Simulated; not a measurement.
# ZnBr2, a composed functional: a self-consistent calculation at fixed positions

Program: an electronic-structure code (development build), plane waves with its own PAW datasets. The cell is a known structure type with other elements put in, then strained and with its atoms displaced. It was generated, and needn't be a real material.

## Input

Lengths are in Å, energies in eV and positions fractional. Keys for the starting density, mixing and convergence are left out.

```yaml
crystal:
  lattice:
    - [3.878983, -0.046782, 0.049299]
    - [-1.980006, 3.37495, 0.027115]
    - [-1.869864, 1.241371, 6.33702]
  atoms:
    - { symbol: Zn, position: [0.121481, 0.066872, 0.977525] }
    - { symbol: Br, position: [0.217685, 0.653708, 0.79208] }
    - { symbol: Br, position: [0.836505, 0.326733, 0.25191] }
kpoints:
  mp_grid: { grid: [6, 6, 3], shift: [0.0, 0.5, 0.0] }
magnetization:
  spin_polarized: false
scf:
  occupations: { method: methfessel_paxton, width: 0.0309 }
  lower_state_search: "off"
hamiltonian:
  pseudopotentials: { kind: paw }
  xc: { exchange: r2scan, correlation: pbesol }
basis:
  ecutwfc: 500
```

## Result

- Free energy: -8931.0911 eV per cell, -2977.0304 eV per atom (its zero depends on the PAW datasets)
- Energy extrapolated to zero smearing: -8931.0911 eV per cell
- Valence electrons: 26
- k-points at the start of the run: 54
- Spin: not polarised

Electrons near each atom are the smooth valence density's integral over a sphere (radii in Å: Zn 1.40, Br 1.40). The spheres may overlap, only waves up to 11 Å⁻¹ are summed, and the values aren't ionic charges.

| Atom | Electrons |
|---|---|
| Zn 1 | 11.22 |
| Br 2 | 6.32 |
| Br 3 | 6.09 |

Long-wave Fourier components of the smooth valence density, as its integral over the cell times exp(-iG·r), in electrons:

| h k l | d, Å | Re | Im |
|---|---|---|---|
| 0 0 1 | 6.340 | 12.0 | 1.18 |
| 1 -1 -1 | 3.336 | 8.10 | -4.10 |
| 1 0 0 | 3.292 | 8.71 | -6.44 |
| 0 1 0 | 3.281 | 4.42 | -3.80 |
| 1 -1 0 | 3.202 | 1.94 | -1.44 |
| 0 1 1 | 3.191 | 2.39 | -1.96 |
| 0 0 2 | 3.170 | 2.42 | 4.07 |
| 1 0 -1 | 3.098 | -0.06 | -6.56 |
| 1 0 1 | 2.773 | 11.1 | -6.12 |
| 1 -1 -2 | 2.752 | 11.2 | -4.52 |
| 0 1 -1 | 2.698 | 10.2 | -3.51 |
| 0 1 2 | 2.555 | 8.67 | -1.31 |
| 1 -1 1 | 2.541 | 6.29 | -1.09 |
| 1 0 -2 | 2.455 | 1.53 | -6.72 |

This state isn't known to be the ground state.
